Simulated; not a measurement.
# Hf2V4Ba2H2Si2Ga2, PBE: a self-consistent calculation at fixed positions

Program: an electronic-structure code (development build), plane waves with its own PAW datasets. The cell is a stack of two films. It was generated, and needn't be a real material.

## Input

Lengths are in Å, energies in eV and positions fractional. Keys for the starting density, mixing and convergence are left out.

```yaml
crystal:
  lattice:
    - [5.298157, 0.016767, -0.174924]
    - [0.015219, 4.764183, -0.179063]
    - [-0.37614, -0.424205, 11.451169]
  atoms:
    - { symbol: Hf, position: [0.926218, 0.941989, 0.225852] }
    - { symbol: Hf, position: [0.929302, 0.443792, 0.04663] }
    - { symbol: V, position: [0.696169, 0.459224, 0.312072], spin: 2.0 }
    - { symbol: V, position: [0.171302, 0.450877, 0.3122], spin: 2.0 }
    - { symbol: V, position: [0.43684, 0.709552, 0.136153], spin: 2.0 }
    - { symbol: V, position: [0.437426, 0.20264, 0.136799], spin: 2.0 }
    - { symbol: Ba, position: [0.574936, 0.156709, 0.62432] }
    - { symbol: Ba, position: [0.585198, 0.670261, 0.919336] }
    - { symbol: H, position: [0.447106, 0.144339, 0.421642] }
    - { symbol: H, position: [0.455634, 0.644024, 0.723475] }
    - { symbol: Si, position: [0.015896, 0.639826, 0.525173] }
    - { symbol: Si, position: [0.025631, 0.145824, 0.821174] }
    - { symbol: Ga, position: [0.111195, 0.153471, 0.420393] }
    - { symbol: Ga, position: [0.106707, 0.648247, 0.715513] }
kpoints:
  mp_grid: { grid: [4, 4, 2], shift: [0.5, 0.0, 0.5] }
magnetization:
  spin_polarized: true
scf:
  occupations: { method: gaussian, width: 0.0243 }
hamiltonian:
  pseudopotentials: { kind: paw }
  xc: pbe
basis:
  ecutwfc: 420
```

## Result

- Free energy: -63852.5614 eV per cell, -4560.8972 eV per atom (its zero depends on the PAW datasets)
- Energy extrapolated to zero smearing: -63852.5601 eV per cell
- Valence electrons: 160
- k-points at the start of the run: 16
- Spin: collinear
- Total spin moment of the cell: about 0.1 μB

Electrons near each atom are the smooth valence density's integral over a sphere (radii in Å: Hf 1.40, V 1.40, Ba 1.40, H 0.66, Si 1.40, Ga 1.40). The spheres may overlap, only waves up to 11 Å⁻¹ are summed, and the values aren't ionic charges. The spin moments are the program's own, from other spheres that don't overlap.

| Atom | Electrons | Spin moment, μB |
|---|---|---|
| Hf 1 | 24.08 | -0.01 |
| Hf 2 | 24.04 | -0.01 |
| V 3 | 12.10 | 0.96 |
| V 4 | 12.63 | -0.32 |
| V 5 | 12.40 | -0.06 |
| V 6 | 12.26 | -0.35 |
| Ba 7 | 7.40 | 0.00 |
| Ba 8 | 7.66 | -0.01 |
| H 9 | 0.62 | 0.00 |
| H 10 | 0.66 | 0.00 |
| Si 11 | 3.33 | -0.01 |
| Si 12 | 3.04 | -0.01 |
| Ga 13 | 12.75 | 0.00 |
| Ga 14 | 12.18 | 0.00 |

Long-wave Fourier components of the smooth valence density, as its integral over the cell times exp(-iG·r), in electrons:

| h k l | d, Å | Re | Im |
|---|---|---|---|
| 0 0 1 | 11.409 | 19.5 | -52.8 |
| 0 0 2 | 5.704 | -22.0 | -20.4 |
| 1 0 0 | 5.290 | 30.8 | 2.80 |
| 1 0 -1 | 4.923 | -9.42 | 25.3 |
| 0 1 0 | 4.754 | -20.1 | -5.57 |
| 1 0 1 | 4.683 | 4.63 | 2.35 |
| 0 1 -1 | 4.509 | -4.02 | 12.0 |
| 0 1 1 | 4.277 | -26.3 | 4.24 |
| 1 0 -2 | 4.012 | -8.05 | -5.29 |
| 0 0 3 | 3.803 | 11.3 | -11.0 |
| 0 1 -2 | 3.793 | -21.1 | -12.8 |
| 1 0 2 | 3.758 | -1.91 | 10.8 |
| 1 1 0 | 3.541 | -3.70 | -1.31 |
| 1 -1 0 | 3.531 | -1.30 | 0.15 |

This state isn't known to be the ground state.
